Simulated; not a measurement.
# Pd10In6, r2SCAN: a self-consistent calculation at fixed positions

Program: an electronic-structure code (development build), plane waves with its own PAW datasets. The cell matches entry 1539292 of the Crystallography Open Database, at 1.010 times its volume per atom.

## Input

Lengths are in Å, energies in eV and positions fractional. Keys for the starting density, mixing and convergence are left out.

```yaml
crystal:
  lattice:
    - [11.057586, 0.0, 0.0]
    - [0.0, 5.6191, 0.0]
    - [0.0, 0.0, 4.253458]
  atoms:
    - { symbol: Pd, position: [0.23, 0.09, 0.0] }
    - { symbol: Pd, position: [0.77, 0.91, 0.0] }
    - { symbol: Pd, position: [0.73, 0.41, 0.0] }
    - { symbol: Pd, position: [0.27, 0.59, 0.0] }
    - { symbol: In, position: [0.15, 0.34, 0.5] }
    - { symbol: In, position: [0.85, 0.66, 0.5] }
    - { symbol: In, position: [0.65, 0.16, 0.5] }
    - { symbol: In, position: [0.35, 0.84, 0.5] }
    - { symbol: Pd, position: [0.0, 0.5, 0.0] }
    - { symbol: Pd, position: [0.5, 0.0, 0.0] }
    - { symbol: Pd, position: [0.39, 0.32, 0.5] }
    - { symbol: Pd, position: [0.61, 0.68, 0.5] }
    - { symbol: Pd, position: [0.89, 0.18, 0.5] }
    - { symbol: Pd, position: [0.11, 0.82, 0.5] }
    - { symbol: In, position: [0.0, 0.0, 0.0] }
    - { symbol: In, position: [0.5, 0.5, 0.0] }
kpoints:
  mp_grid: { grid: [2, 3, 4], shift: [0.5, 0.5, 0.5] }
magnetization:
  spin_polarized: false
scf:
  occupations: { method: fermi_dirac }
  lower_state_search: "off"
hamiltonian:
  pseudopotentials: { kind: paw }
  xc: r2scan
basis:
  ecutwfc: 500
```

## Result

- Free energy: -103537.3663 eV per cell, -6471.0854 eV per atom (its zero depends on the PAW datasets)
- Energy extrapolated to zero smearing: -103537.2761 eV per cell
- Valence electrons: 258
- k-points at the start of the run: 4
- Spin: not polarised

Electrons near each atom are the smooth valence density's integral over a sphere (radii in Å: Pd 1.40, In 1.40). The spheres may overlap, only waves up to 11 Å⁻¹ are summed, and the values aren't ionic charges.

| Atom | Electrons |
|---|---|
| Pd 1 | 17.42 |
| Pd 2 | 17.42 |
| Pd 3 | 17.42 |
| Pd 4 | 17.42 |
| In 5 | 11.61 |
| In 6 | 11.61 |
| In 7 | 11.61 |
| In 8 | 11.61 |
| Pd 9 | 17.30 |
| Pd 10 | 17.30 |
| Pd 11 | 17.42 |
| Pd 12 | 17.42 |
| Pd 13 | 17.42 |
| Pd 14 | 17.42 |
| In 15 | 11.78 |
| In 16 | 11.78 |

Long-wave Fourier components of the smooth valence density, as its integral over the cell times exp(-iG·r), in electrons:

| h k l | d, Å | Re | Im |
|---|---|---|---|
| 2 0 0 | 5.529 | -9.47 | 0.00 |
| 1 1 0 | 5.009 | 3.66 | 0.00 |
| 1 -1 0 | 5.009 | 3.66 | 0.00 |
| 0 0 1 | 4.253 | 9.68 | 0.00 |
| 2 1 0 | 3.941 | 12.4 | 0.00 |
| 2 -1 0 | 3.941 | -12.4 | 0.00 |
| 2 0 1 | 3.371 | -6.49 | 0.00 |
| 2 0 -1 | 3.371 | -6.49 | 0.00 |
| 1 1 1 | 3.242 | -9.49 | 0.00 |
| 1 1 -1 | 3.242 | -9.49 | 0.00 |
| 1 -1 1 | 3.242 | -9.49 | 0.00 |
| 1 -1 -1 | 3.242 | -9.49 | 0.00 |
| 3 1 0 | 3.082 | -17.4 | 0.00 |
| 3 -1 0 | 3.082 | -17.4 | 0.00 |

This state isn't known to be the ground state.
